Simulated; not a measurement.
# O2Lu2Br6, PBE: a self-consistent calculation at fixed positions

Program: an electronic-structure code (development build), plane waves with its own PAW datasets. The cell is a known structure type with other elements put in, at an estimated volume. It was generated, and needn't be a real material.

## Input

Lengths are in Å, energies in eV and positions fractional. Keys for the starting density, mixing and convergence are left out.

```yaml
crystal:
  lattice:
    - [0.0, 3.916439, 0.0]
    - [8.554753, -1.958219, 0.0]
    - [3.791287, 0.0, -8.649107]
  atoms:
    - { symbol: O, position: [0.731, 0.462, 0.579] }
    - { symbol: O, position: [0.269, 0.538, 0.421] }
    - { symbol: Lu, position: [0.196, 0.392, 0.6849] }
    - { symbol: Lu, position: [0.804, 0.608, 0.3151] }
    - { symbol: Br, position: [0.33, 0.66, 0.7505] }
    - { symbol: Br, position: [0.67, 0.34, 0.2495] }
    - { symbol: Br, position: [0.6169, 0.2338, 0.9341] }
    - { symbol: Br, position: [0.3831, 0.7662, 0.0659] }
    - { symbol: Br, position: [0.0479, 0.0958, 0.6497] }
    - { symbol: Br, position: [0.9521, 0.9042, 0.3503] }
kpoints:
  mp_grid: { grid: [5, 3, 2], shift: [0.0, 0.5, 0.0] }
magnetization:
  spin_polarized: false
scf:
  occupations: { method: fermi_dirac }
  lower_state_search: "off"
hamiltonian:
  pseudopotentials: { kind: paw }
  xc: pbe
basis:
  ecutwfc: 420
```

## Result

- Free energy: -47306.1170 eV per cell, -4730.6117 eV per atom (its zero depends on the PAW datasets)
- Energy extrapolated to zero smearing: -47305.8269 eV per cell
- Valence electrons: 104
- k-points at the start of the run: 16
- Spin: not polarised

Electrons near each atom are the smooth valence density's integral over a sphere (radii in Å: O 0.95, Lu 1.40, Br 1.40). The spheres may overlap, only waves up to 11 Å⁻¹ are summed, and the values aren't ionic charges.

| Atom | Electrons |
|---|---|
| O 1 | 5.60 |
| O 2 | 5.60 |
| Lu 3 | 23.04 |
| Lu 4 | 23.04 |
| Br 5 | 5.95 |
| Br 6 | 5.95 |
| Br 7 | 5.94 |
| Br 8 | 5.94 |
| Br 9 | 5.93 |
| Br 10 | 5.93 |

Long-wave Fourier components of the smooth valence density, as its integral over the cell times exp(-iG·r), in electrons:

| h k l | d, Å | Re | Im |
|---|---|---|---|
| 0 0 1 | 8.649 | -24.9 | 0.00 |
| 0 1 0 | 7.835 | -42.6 | 0.00 |
| 0 1 1 | 7.493 | 47.3 | 0.00 |
| 0 1 -1 | 4.908 | -7.19 | 0.00 |
| 0 1 2 | 4.659 | 0.43 | 0.00 |
| 0 0 2 | 4.325 | -27.6 | 0.00 |
| 0 2 1 | 4.271 | -44.2 | 0.00 |
| 0 2 0 | 3.917 | 8.77 | 0.00 |
| 1 -1 0 | 3.800 | 9.50 | 0.00 |
| 1 0 0 | 3.800 | 9.50 | 0.00 |
| 0 2 2 | 3.747 | 21.9 | 0.00 |
| 1 0 1 | 3.611 | 21.0 | 0.00 |
| 1 -1 -1 | 3.611 | 21.0 | 0.00 |
| 1 -1 1 | 3.360 | -45.0 | 0.00 |

This state isn't known to be the ground state.
